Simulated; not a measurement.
# Sn4Pr2Ni4, PBE: a self-consistent calculation at fixed positions

Program: an electronic-structure code (development build), plane waves with its own PAW datasets. The cell is disordered. It was generated, and needn't be a real material.

## Input

Lengths are in Å, energies in eV and positions fractional. Keys for the starting density, mixing and convergence are left out.

```yaml
crystal:
  lattice:
    - [5.129164, 1.254753, -1.100214]
    - [0.456855, 5.273689, -4.55886]
    - [-0.796658, 2.662667, 5.505285]
  atoms:
    - { symbol: Sn, position: [0.415354, 0.121997, 0.564287] }
    - { symbol: Sn, position: [0.434499, 0.537412, 0.782179] }
    - { symbol: Sn, position: [0.896089, 0.970959, 0.782314] }
    - { symbol: Sn, position: [0.250328, 0.797344, 0.498006] }
    - { symbol: Pr, position: [0.818558, 0.607649, 0.41216] }
    - { symbol: Pr, position: [0.480196, 0.163243, 0.105158] }
    - { symbol: Ni, position: [0.905583, 0.351224, 0.960082] }
    - { symbol: Ni, position: [0.077353, 0.012581, 0.194317] }
    - { symbol: Ni, position: [0.90617, 0.219289, 0.55182] }
    - { symbol: Ni, position: [0.12122, 0.634596, 0.082881] }
kpoints:
  mp_grid: { grid: [4, 3, 3], shift: [0.0, 0.0, 0.5] }
magnetization:
  spin_polarized: false
scf:
  occupations: { method: methfessel_paxton, width: 0.1303 }
  lower_state_search: "off"
hamiltonian:
  pseudopotentials: { kind: paw }
  xc: pbe
basis:
  ecutwfc: 420
```

## Result

- Free energy: -61322.0738 eV per cell, -6132.2074 eV per atom (its zero depends on the PAW datasets)
- Energy extrapolated to zero smearing: -61322.0778 eV per cell
- Valence electrons: 154
- k-points at the start of the run: 19
- Spin: not polarised

Electrons near each atom are the smooth valence density's integral over a sphere (radii in Å: Sn 1.40, Pr 1.40, Ni 1.38). The spheres may overlap, only waves up to 11 Å⁻¹ are summed, and the values aren't ionic charges.

| Atom | Electrons |
|---|---|
| Sn 1 | 12.60 |
| Sn 2 | 12.39 |
| Sn 3 | 12.68 |
| Sn 4 | 12.77 |
| Pr 5 | 10.51 |
| Pr 6 | 10.45 |
| Ni 7 | 17.62 |
| Ni 8 | 17.74 |
| Ni 9 | 17.72 |
| Ni 10 | 17.57 |

Long-wave Fourier components of the smooth valence density, as its integral over the cell times exp(-iG·r), in electrons:

| h k l | d, Å | Re | Im |
|---|---|---|---|
| 0 1 0 | 6.346 | 8.51 | -13.0 |
| 0 0 1 | 5.904 | 1.86 | 1.79 |
| 1 0 0 | 4.974 | 36.5 | -7.95 |
| 0 1 -1 | 4.856 | -26.7 | 5.91 |
| 1 1 0 | 4.768 | 29.0 | -7.46 |
| 1 1 -1 | 4.324 | 0.10 | 6.61 |
| 1 0 -1 | 4.048 | 27.3 | 9.60 |
| 0 1 1 | 3.934 | -6.76 | -6.88 |
| 1 0 1 | 3.599 | -0.34 | -15.1 |
| 1 -1 0 | 3.400 | -17.2 | -2.86 |
| 1 1 1 | 3.299 | -1.91 | 21.8 |
| 1 2 -1 | 3.234 | 5.12 | 23.2 |
| 1 2 0 | 3.207 | -14.3 | 6.57 |
| 0 2 0 | 3.173 | 2.29 | -23.9 |

This state isn't known to be the ground state.
